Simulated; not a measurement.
# Sb4Gd4Te4, r2SCAN: a self-consistent calculation at fixed positions

Program: an electronic-structure code (development build), plane waves with its own PAW datasets. The cell is a known structure type with other elements put in, then strained and with its atoms displaced. It was generated, and needn't be a real material.

## Input

Lengths are in Å, energies in eV and positions fractional. Keys for the starting density, mixing and convergence are left out.

```yaml
crystal:
  lattice:
    - [19.380981, -0.176826, -0.179548]
    - [-0.040417, 4.33174, 0.046806]
    - [-0.041171, 0.046957, 4.36271]
  atoms:
    - { symbol: Sb, position: [0.502527, 0.831985, 0.17178] }
    - { symbol: Sb, position: [0.994486, 0.197424, 0.72416] }
    - { symbol: Sb, position: [0.00075, 0.814645, 0.217145] }
    - { symbol: Sb, position: [0.505387, 0.232813, 0.794453] }
    - { symbol: Gd, position: [0.365712, 0.296133, 0.278289] }
    - { symbol: Gd, position: [0.136171, 0.662731, 0.796172] }
    - { symbol: Gd, position: [0.859742, 0.236661, 0.244106] }
    - { symbol: Gd, position: [0.635139, 0.716677, 0.736118] }
    - { symbol: Te, position: [0.19108, 0.280736, 0.256627] }
    - { symbol: Te, position: [0.314293, 0.804208, 0.745502] }
    - { symbol: Te, position: [0.692133, 0.240698, 0.253347] }
    - { symbol: Te, position: [0.816461, 0.830462, 0.759849] }
kpoints:
  mp_grid: { grid: [1, 4, 4], shift: [0.5, 0.0, 0.5] }
magnetization:
  spin_polarized: false
scf:
  occupations: { method: fermi_dirac }
  lower_state_search: standard
hamiltonian:
  pseudopotentials: { kind: paw }
  xc: r2scan
basis:
  ecutwfc: 500
```

## Result

- Free energy: -91340.9810 eV per cell, -7611.7484 eV per atom (its zero depends on the PAW datasets)
- Energy extrapolated to zero smearing: -91340.6775 eV per cell
- Valence electrons: 196
- k-points at the start of the run: 8
- Spin: not polarised

Electrons near each atom are the smooth valence density's integral over a sphere (radii in Å: Sb 1.40, Gd 1.40, Te 1.40). The spheres may overlap, only waves up to 11 Å⁻¹ are summed, and the values aren't ionic charges.

| Atom | Electrons |
|---|---|
| Sb 1 | 13.34 |
| Sb 2 | 13.19 |
| Sb 3 | 13.18 |
| Sb 4 | 13.35 |
| Gd 5 | 15.73 |
| Gd 6 | 15.79 |
| Gd 7 | 15.81 |
| Gd 8 | 15.74 |
| Te 9 | 14.24 |
| Te 10 | 14.18 |
| Te 11 | 14.18 |
| Te 12 | 14.23 |

Long-wave Fourier components of the smooth valence density, as its integral over the cell times exp(-iG·r), in electrons:

| h k l | d, Å | Re | Im |
|---|---|---|---|
| 1 0 0 | 19.376 | -0.29 | 1.48 |
| 2 0 0 | 9.688 | 3.60 | 1.21 |
| 3 0 0 | 6.459 | -1.40 | 2.20 |
| 4 0 0 | 4.844 | -5.90 | -2.08 |
| 0 0 1 | 4.361 | 9.43 | 0.56 |
| 0 1 0 | 4.330 | 10.8 | -5.36 |
| 1 0 -1 | 4.272 | -2.07 | 0.66 |
| 1 -1 0 | 4.243 | 0.32 | 11.8 |
| 1 0 1 | 4.238 | -2.78 | -1.18 |
| 1 1 0 | 4.210 | 2.68 | 11.2 |
| 2 0 -1 | 4.005 | -8.10 | -7.01 |
| 2 -1 0 | 3.981 | -6.85 | 12.9 |
| 2 0 1 | 3.950 | 25.2 | -1.11 |
| 2 1 0 | 3.927 | 27.4 | 16.5 |

This state isn't known to be the ground state.
